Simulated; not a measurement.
# NaCrS2, PBE +U with spin-orbit coupling: a self-consistent calculation at fixed positions

Program: an electronic-structure code (development build), plane waves with its own PAW datasets. The cell is a known structure type with other elements put in, then strained and with its atoms displaced. It was generated, and needn't be a real material.

## Input

Lengths are in Å, energies in eV and positions fractional. Keys for the starting density, mixing and convergence are left out.

```yaml
crystal:
  lattice:
    - [1.844016, 3.178054, -0.001613]
    - [-1.821697, 3.165168, 0.004194]
    - [-0.018017, -2.111694, 6.653537]
  atoms:
    - { symbol: Na, position: [0.494395, 0.49167, 0.493055] }
    - { symbol: Cr, position: [0.981824, 0.00706, 0.000978], spin: 3, spin_axis: [-0.00258, -0.30251, 0.95314] }
    - { symbol: S, position: [0.26462, 0.267315, 0.798789] }
    - { symbol: S, position: [0.729602, 0.748695, 0.203903] }
kpoints:
  mp_grid: { grid: [6, 6, 3], shift: [0.5, 0.5, 0.0] }
magnetization:
  noncollinear: true
  spin_orbit: true
scf:
  occupations: { method: fermi_dirac, width: 0.1284 }
hamiltonian:
  pseudopotentials: { kind: paw_fr }
  xc: pbe
  hubbard:
    sites: [{ species: Cr, l: d, u_eff: 6.84 }]
    projectors: all-electron-ortho-atomic
basis:
  ecutwfc: 420
```

## Result

- Free energy: -6668.7231 eV per cell, -1667.1808 eV per atom (its zero depends on the PAW datasets)
- Energy extrapolated to zero smearing: -6668.7183 eV per cell
- Valence electrons: 35
- k-points at the start of the run: 108
- Spin: spinor wavefunctions
- Total spin moment of the cell: about (0.0, -0.9, 2.9) μB

Electrons near each atom are the smooth valence density's integral over a sphere (radii in Å: Na 1.40, Cr 1.40, S 1.32). The spheres may overlap, only waves up to 11 Å⁻¹ are summed, and the values aren't ionic charges. The spin moments are the program's own, under a smooth weight round each atom that overlaps its neighbours', so an atom can show some of a neighbour's spin and they needn't add up to the total.

| Atom | Electrons | Spin moment (x, y, z), μB |
|---|---|---|
| Na 1 | 8.27 | 0.00, 0.01, -0.02 |
| Cr 2 | 13.09 | -0.01, -0.99, 3.11 |
| S 3 | 5.35 | 0.00, 0.07, -0.23 |
| S 4 | 5.37 | 0.00, 0.07, -0.21 |

Eigenvalues of the Hubbard occupation matrices (spin and orbital together):

- Cr 2 3d: 0.03 0.03 0.03 0.14 0.14 0.61 0.62 0.99 0.99 0.99

Long-wave Fourier components of the smooth valence density, as the integral over the cell of the density times exp(-iG·r), in electrons:

| h k l | d, Å | Re | Im |
|---|---|---|---|
| 0 0 1 | 6.654 | 7.44 | -0.46 |
| 0 0 2 | 3.327 | 11.6 | 0.57 |
| 1 0 0 | 3.143 | 2.14 | 0.84 |
| 1 1 -1 | 3.132 | 2.05 | 0.44 |
| 0 1 0 | 3.127 | 2.48 | -0.76 |
| 1 0 -1 | 3.035 | 10.6 | 0.93 |
| 1 1 0 | 3.023 | 10.7 | 1.42 |
| 0 1 -1 | 3.014 | 10.8 | -0.08 |
| 1 0 1 | 2.681 | 18.8 | 1.47 |
| 0 1 1 | 2.676 | 18.9 | -0.06 |
| 1 1 -2 | 2.676 | 18.7 | 0.65 |
| 1 0 -2 | 2.492 | 0.34 | 1.30 |
| 1 1 1 | 2.484 | 0.50 | -0.20 |
| 0 1 -2 | 2.476 | 0.25 | 0.01 |

This state isn't known to be the ground state.
